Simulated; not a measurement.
# CaOsO2, PBE0: a self-consistent calculation at fixed positions

Program: an electronic-structure code (development build), plane waves with its own PAW datasets. The cell is a known structure type with other elements put in, at an estimated volume. It was generated, and needn't be a real material.

## Input

Lengths are in Å, energies in eV and positions fractional. Keys for the starting density, mixing and convergence are left out.

```yaml
crystal:
  lattice:
    - [3.950724, 0.0, 0.0]
    - [0.0, 3.950724, 0.0]
    - [0.0, 0.0, 3.406]
  atoms:
    - { symbol: Ca, position: [0.5, 0.5, 0.5], spin: 0.0 }
    - { symbol: Os, position: [0.0, 0.0, 0.0], spin: 2.0 }
    - { symbol: O, position: [0.5, 0.0, 0.0], spin: 0.0 }
    - { symbol: O, position: [0.0, 0.5, 0.0], spin: 0.0 }
kpoints:
  mp_grid: { grid: [5, 5, 5], shift: [0, 0, 0] }
magnetization:
  spin_polarized: true
scf:
  occupations: { method: fermi_dirac }
hamiltonian:
  pseudopotentials: { kind: paw }
  xc: pbe0
basis:
  ecutwfc: 420
```

## Result

- Free energy: -14335.7945 eV per cell, -3583.9486 eV per atom (its zero depends on the PAW datasets)
- Energy extrapolated to zero smearing: -14335.7881 eV per cell
- Valence electrons: 38
- k-points at the start of the run: 18
- Spin: collinear
- Total spin moment of the cell: about -0.1 μB

Electrons near each atom are the smooth valence density's integral over a sphere (radii in Å: Ca 1.40, Os 1.40, O 0.95). The spheres may overlap, only waves up to 11 Å⁻¹ are summed, and the values aren't ionic charges. The spin moments are the program's own, from other spheres that don't overlap.

| Atom | Electrons | Spin moment, μB |
|---|---|---|
| Ca 1 | 8.41 | 0.00 |
| Os 2 | 15.25 | -0.05 |
| O 3 | 5.78 | -0.01 |
| O 4 | 5.78 | -0.01 |

Long-wave Fourier components of the smooth valence density, as its integral over the cell times exp(-iG·r), in electrons:

| h k l | d, Å | Re | Im |
|---|---|---|---|
| 0 1 0 | 3.951 | 4.59 | 0.00 |
| 1 0 0 | 3.951 | 4.59 | 0.00 |
| 0 0 1 | 3.406 | 13.3 | 0.00 |
| 1 1 0 | 2.794 | 5.23 | 0.00 |
| 1 -1 0 | 2.794 | 5.23 | 0.00 |
| 0 1 1 | 2.580 | 12.3 | 0.00 |
| 0 1 -1 | 2.580 | 12.3 | 0.00 |
| 1 0 1 | 2.580 | 12.3 | 0.00 |
| 1 0 -1 | 2.580 | 12.3 | 0.00 |
| 1 1 1 | 2.160 | -4.84 | 0.00 |
| 1 1 -1 | 2.160 | -4.84 | 0.00 |
| 1 -1 1 | 2.160 | -4.84 | 0.00 |
| 1 -1 -1 | 2.160 | -4.84 | 0.00 |
| 0 2 0 | 1.975 | 14.4 | 0.00 |

This state isn't known to be the ground state.
